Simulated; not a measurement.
# Pd3Pb3Y3, ωPBEh: a self-consistent calculation at fixed positions

Program: an electronic-structure code (development build), plane waves with its own PAW datasets. The cell is a known structure type with other elements put in, then strained and with its atoms displaced. It was generated, and needn't be a real material.

## Input

Lengths are in Å, energies in eV and positions fractional. Keys for the starting density, mixing and convergence are left out.

```yaml
crystal:
  lattice:
    - [4.147864, 6.841981, -0.074818]
    - [-3.979937, 6.745028, -0.245571]
    - [0.082666, -0.089552, 3.888495]
  atoms:
    - { symbol: Pd, position: [0.003247, 0.982182, 0.483866] }
    - { symbol: Pb, position: [0.242394, 0.734983, 0.087567] }
    - { symbol: Pb, position: [0.773056, 0.985179, 0.045493] }
    - { symbol: Pb, position: [0.980695, 0.241065, 0.000331] }
    - { symbol: Pd, position: [0.375243, 0.309561, 0.070732] }
    - { symbol: Pd, position: [0.642852, 0.707474, 0.949065] }
    - { symbol: "Y", position: [0.575999, 0.427325, 0.581815] }
    - { symbol: "Y", position: [0.456108, 0.001673, 0.512754] }
    - { symbol: "Y", position: [0.987772, 0.586645, 0.476459] }
kpoints:
  mp_grid: { grid: [2, 2, 3], shift: [0, 0, 0] }
magnetization:
  spin_polarized: false
scf:
  occupations: { method: fermi_dirac, width: 0.0193 }
hamiltonian:
  pseudopotentials: { kind: paw }
  xc: wpbeh
basis:
  ecutwfc: 420
```

## Result

The hybrid ran on the mesh above. Its free energy and density were then corrected to a 3×3×5 mesh, by adding the change that a PBE run showed between the two meshes.

- Free energy: -68167.8071 eV per cell, -7574.2008 eV per atom (its zero depends on the PAW datasets)
- Valence electrons: 129
- k-points at the start of the run: 8
- Spin: not polarised

Electrons near each atom are the smooth valence density's integral over a sphere (radii in Å: Pd 1.40, Pb 1.40, Y 1.40). The spheres may overlap, only waves up to 11 Å⁻¹ are summed, and the values aren't ionic charges.

| Atom | Electrons |
|---|---|
| Pd 1 | 17.66 |
| Pb 2 | 12.21 |
| Pb 3 | 12.27 |
| Pb 4 | 12.12 |
| Pd 5 | 17.34 |
| Pd 6 | 17.40 |
| Y 7 | 8.79 |
| Y 8 | 8.82 |
| Y 9 | 8.73 |

Long-wave Fourier components of the smooth valence density, as its integral over the cell times exp(-iG·r), in electrons:

| h k l | d, Å | Re | Im |
|---|---|---|---|
| 1 0 0 | 7.049 | 1.07 | 4.74 |
| 0 1 0 | 6.891 | 10.7 | 4.10 |
| 1 1 0 | 6.786 | 7.05 | 6.74 |
| 1 -1 0 | 4.060 | 23.8 | 6.08 |
| 2 1 0 | 3.996 | 29.9 | -11.0 |
| 1 2 0 | 3.910 | 19.6 | 4.64 |
| 0 0 1 | 3.883 | 19.2 | -7.74 |
| 2 0 0 | 3.524 | 16.4 | 2.67 |
| 0 1 -1 | 3.474 | -6.00 | 2.03 |
| 0 2 0 | 3.445 | -4.24 | 3.46 |
| 1 1 -1 | 3.441 | -21.8 | 2.13 |
| 1 0 1 | 3.419 | -24.6 | -2.27 |
| 2 2 0 | 3.393 | 6.08 | 3.51 |
| 1 0 -1 | 3.382 | -3.94 | 6.63 |

This state isn't known to be the ground state.
